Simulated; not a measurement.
# S8Pd2Ca4Se, r2SCAN: a self-consistent calculation at fixed positions

Program: an electronic-structure code (development build), plane waves with its own PAW datasets. The cell is a crystal's, with a point defect. It was generated, and needn't be a real material.

## Input

Lengths are in Å, energies in eV and positions fractional. Keys for the starting density, mixing and convergence are left out.

```yaml
crystal:
  lattice:
    - [-5.765586, -0.074009, 4.465428]
    - [5.739775, 0.021145, 4.432399]
    - [0.04542, 6.984739, 4.407447]
  atoms:
    - { symbol: S, position: [0.982657, 0.510354, 0.774902] }
    - { symbol: S, position: [0.264414, 0.707049, 0.300634] }
    - { symbol: S, position: [0.328027, 0.238819, 0.272829] }
    - { symbol: S, position: [0.516081, 0.55693, 0.755276] }
    - { symbol: Pd, position: [0.975763, 0.954754, 0.011103] }
    - { symbol: Pd, position: [0.700285, 0.261354, 0.521298] }
    - { symbol: Ca, position: [0.94431, 0.858403, 0.422643] }
    - { symbol: Ca, position: [0.304525, 0.357255, 0.485561] }
    - { symbol: Ca, position: [0.615843, 0.218141, 0.927094] }
    - { symbol: Ca, position: [0.12278, 0.52789, 0.070601] }
    - { symbol: S, position: [0.746365, 0.118543, 0.214844] }
    - { symbol: S, position: [0.315723, 0.00927, 0.800156] }
    - { symbol: S, position: [0.832217, 0.000136, 0.743284] }
    - { symbol: S, position: [0.726751, 0.590946, 0.306073] }
    - { symbol: Se, position: [0.723689, 0.636973, 0.978772] }
kpoints:
  mp_grid: { grid: [3, 3, 3], shift: [0.5, 0.0, 0.0] }
magnetization:
  spin_polarized: false
scf:
  occupations: { method: fermi_dirac }
  lower_state_search: "off"
hamiltonian:
  pseudopotentials: { kind: paw }
  xc: r2scan
basis:
  ecutwfc: 500
```

## Result

- Free energy: -33993.6051 eV per cell, -2266.2403 eV per atom (its zero depends on the PAW datasets)
- Energy extrapolated to zero smearing: -33993.4212 eV per cell
- Valence electrons: 140
- k-points at the start of the run: 14
- Spin: not polarised

Electrons near each atom are the smooth valence density's integral over a sphere (radii in Å: S 1.32, Pd 1.40, Ca 1.40, Se 1.40). The spheres may overlap, only waves up to 11 Å⁻¹ are summed, and the values aren't ionic charges.

| Atom | Electrons |
|---|---|
| S 1 | 5.15 |
| S 2 | 5.18 |
| S 3 | 5.42 |
| S 4 | 5.13 |
| Pd 5 | 17.13 |
| Pd 6 | 17.07 |
| Ca 7 | 8.34 |
| Ca 8 | 8.81 |
| Ca 9 | 8.51 |
| Ca 10 | 8.29 |
| S 11 | 5.12 |
| S 12 | 5.23 |
| S 13 | 5.20 |
| S 14 | 5.34 |
| Se 15 | 14.70 |

Long-wave Fourier components of the smooth valence density, as its integral over the cell times exp(-iG·r), in electrons:

| h k l | d, Å | Re | Im |
|---|---|---|---|
| 0 0 1 | 7.010 | 13.1 | -1.39 |
| 1 0 0 | 6.354 | 9.92 | 27.7 |
| 0 1 1 | 6.278 | 9.67 | 24.5 |
| 0 1 0 | 6.274 | -2.75 | -6.57 |
| 1 0 1 | 6.255 | 5.95 | -0.30 |
| 1 -1 0 | 5.752 | 14.4 | -18.1 |
| 1 -1 -1 | 4.483 | 11.2 | 1.44 |
| 1 1 1 | 4.449 | 0.28 | -7.04 |
| 1 -1 1 | 4.411 | 16.6 | -6.07 |
| 1 0 -1 | 3.932 | 20.2 | 11.4 |
| 0 1 2 | 3.891 | -6.04 | -3.95 |
| 0 1 -1 | 3.889 | 0.07 | 19.7 |
| 1 0 2 | 3.862 | 7.84 | 14.6 |
| 1 1 0 | 3.776 | 16.7 | 22.1 |

This state isn't known to be the ground state.
